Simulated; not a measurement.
# V2Cu4Se8K2, BLYP: a self-consistent calculation at fixed positions

Program: an electronic-structure code (development build), plane waves with its own PAW datasets. The cell is strained, with displaced atoms. It was generated, and needn't be a real material.

## Input

Lengths are in Å, energies in eV and positions fractional. Keys for the starting density, mixing and convergence are left out.

```yaml
crystal:
  lattice:
    - [-7.54078, -2.0e-06, 3.9e-05]
    - [-2.8e-05, -0.001296, 5.535615]
    - [-1.2e-05, 9.184673, 2.765655]
  atoms:
    - { symbol: V, position: [0.728662, 0.87431, 0.780438] }
    - { symbol: V, position: [0.27073, 0.663048, 0.205468] }
    - { symbol: Cu, position: [0.763731, 0.367558, 0.773239] }
    - { symbol: Cu, position: [0.265084, 0.150276, 0.221631] }
    - { symbol: Cu, position: [0.492726, 0.726163, 0.002357] }
    - { symbol: Cu, position: [0.008316, 0.730892, 0.970459] }
    - { symbol: Se, position: [0.766889, 0.997538, 0.008177] }
    - { symbol: Se, position: [0.256916, 0.960617, 0.010378] }
    - { symbol: Se, position: [0.498544, 0.659883, 0.782684] }
    - { symbol: Se, position: [0.482084, 0.381658, 0.214782] }
    - { symbol: Se, position: [0.99286, 0.626161, 0.784628] }
    - { symbol: Se, position: [0.000591, 0.413973, 0.220297] }
    - { symbol: Se, position: [0.733961, 0.168735, 0.560961] }
    - { symbol: Se, position: [0.27739, 0.758074, 0.432665] }
    - { symbol: K, position: [0.738729, 0.811675, 0.368828] }
    - { symbol: K, position: [0.258946, 0.186787, 0.637312] }
kpoints:
  mp_grid: { grid: [3, 4, 2], shift: [0.5, 0.0, 0.5] }
magnetization:
  spin_polarized: false
scf:
  occupations: { method: fermi_dirac }
  lower_state_search: "off"
hamiltonian:
  pseudopotentials: { kind: paw }
  xc: blyp
basis:
  ecutwfc: 420
```

## Result

- Free energy: -79311.5992 eV per cell, -4956.9750 eV per atom (its zero depends on the PAW datasets)
- Energy extrapolated to zero smearing: -79311.5902 eV per cell
- Valence electrons: 248
- k-points at the start of the run: 12
- Spin: not polarised

Electrons near each atom are the smooth valence density's integral over a sphere (radii in Å: V 1.40, Cu 1.40, Se 1.40, K 1.40). The spheres may overlap, only waves up to 11 Å⁻¹ are summed, and the values aren't ionic charges.

| Atom | Electrons |
|---|---|
| V 1 | 12.76 |
| V 2 | 12.88 |
| Cu 3 | 18.60 |
| Cu 4 | 18.95 |
| Cu 5 | 19.07 |
| Cu 6 | 19.13 |
| Se 7 | 15.09 |
| Se 8 | 15.52 |
| Se 9 | 15.40 |
| Se 10 | 15.51 |
| Se 11 | 15.51 |
| Se 12 | 15.07 |
| Se 13 | 15.11 |
| Se 14 | 15.07 |
| K 15 | 7.81 |
| K 16 | 7.81 |

Long-wave Fourier components of the smooth valence density, as its integral over the cell times exp(-iG·r), in electrons:

| h k l | d, Å | Re | Im |
|---|---|---|---|
| 0 0 1 | 9.185 | 52.0 | 1.24 |
| 1 0 0 | 7.541 | -7.29 | -2.87 |
| 1 0 -1 | 5.828 | 62.2 | -10.8 |
| 1 0 1 | 5.828 | -54.8 | 2.79 |
| 0 1 0 | 5.301 | -3.27 | 35.1 |
| 0 1 1 | 5.300 | -15.8 | 33.7 |
| 0 0 2 | 4.593 | -23.2 | 0.98 |
| 1 1 0 | 4.337 | 10.3 | -4.10 |
| 1 -1 0 | 4.337 | -21.8 | 1.53 |
| 1 1 1 | 4.336 | -5.87 | 2.11 |
| 1 -1 -1 | 4.336 | 9.94 | 6.03 |
| 0 1 -1 | 4.107 | 22.5 | 37.7 |
| 0 1 2 | 4.106 | 10.5 | 34.0 |
| 1 0 -2 | 3.922 | 13.4 | -8.04 |

This state isn't known to be the ground state.
